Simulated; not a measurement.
# H8Na2Ga2, r2SCAN: a self-consistent calculation at fixed positions

Program: an electronic-structure code (development build), plane waves with its own PAW datasets. The cell matches entry 1536153 of the Crystallography Open Database, at 0.971 times its volume per atom.

## Input

Lengths are in Å, energies in eV and positions fractional. Keys for the starting density, mixing and convergence are left out.

```yaml
crystal:
  lattice:
    - [3.478237, 3.197722, 0.0]
    - [3.478237, -3.197722, 0.0]
    - [0.0, 0.0, -6.977964]
  atoms:
    - { symbol: H, position: [0.1744, 0.1998, 0.75] }
    - { symbol: H, position: [0.8256, 0.8002, 0.25] }
    - { symbol: H, position: [0.1998, 0.1744, 0.25] }
    - { symbol: H, position: [0.8002, 0.8256, 0.75] }
    - { symbol: H, position: [0.6911, 0.3089, 0.572] }
    - { symbol: H, position: [0.3089, 0.6911, 0.072] }
    - { symbol: H, position: [0.3089, 0.6911, 0.428] }
    - { symbol: H, position: [0.6911, 0.3089, 0.928] }
    - { symbol: Na, position: [0.3534, 0.6466, 0.75] }
    - { symbol: Na, position: [0.6466, 0.3534, 0.25] }
    - { symbol: Ga, position: [0.839, 0.161, 0.75] }
    - { symbol: Ga, position: [0.161, 0.839, 0.25] }
kpoints:
  mp_grid: { grid: [4, 4, 3], shift: [0.5, 0.5, 0.5] }
magnetization:
  spin_polarized: false
scf:
  occupations: { method: fermi_dirac, width: 0.0891 }
  lower_state_search: "off"
hamiltonian:
  pseudopotentials: { kind: paw }
  xc: r2scan
basis:
  ecutwfc: 500
```

## Result

- Free energy: -10687.2735 eV per cell, -890.6061 eV per atom (its zero depends on the PAW datasets)
- Energy extrapolated to zero smearing: -10687.2735 eV per cell
- Valence electrons: 52
- k-points at the start of the run: 12
- Spin: not polarised

Electrons near each atom are the smooth valence density's integral over a sphere (radii in Å: H 0.66, Na 1.40, Ga 1.40). The spheres may overlap, only waves up to 11 Å⁻¹ are summed, and the values aren't ionic charges.

| Atom | Electrons |
|---|---|
| H 1 | 0.68 |
| H 2 | 0.68 |
| H 3 | 0.68 |
| H 4 | 0.68 |
| H 5 | 0.71 |
| H 6 | 0.71 |
| H 7 | 0.71 |
| H 8 | 0.71 |
| Na 9 | 8.20 |
| Na 10 | 8.20 |
| Ga 11 | 12.60 |
| Ga 12 | 12.60 |

Long-wave Fourier components of the smooth valence density, as its integral over the cell times exp(-iG·r), in electrons:

| h k l | d, Å | Re | Im |
|---|---|---|---|
| 0 1 0 | 4.708 | 2.44 | 0.00 |
| 1 0 0 | 4.708 | 2.44 | 0.00 |
| 0 1 1 | 3.903 | 7.34 | 0.00 |
| 0 1 -1 | 3.903 | -7.34 | 0.00 |
| 1 0 1 | 3.903 | -7.34 | 0.00 |
| 1 0 -1 | 3.903 | 7.34 | 0.00 |
| 0 0 2 | 3.489 | -34.7 | 0.00 |
| 1 1 0 | 3.478 | 34.5 | 0.00 |
| 1 -1 0 | 3.198 | -11.1 | 0.00 |
| 1 -1 1 | 2.907 | -28.3 | 0.00 |
| 1 -1 -1 | 2.907 | 28.3 | 0.00 |
| 0 1 2 | 2.803 | -3.17 | 0.00 |
| 0 1 -2 | 2.803 | -3.17 | 0.00 |
| 1 0 2 | 2.803 | -3.17 | 0.00 |

This state isn't known to be the ground state.
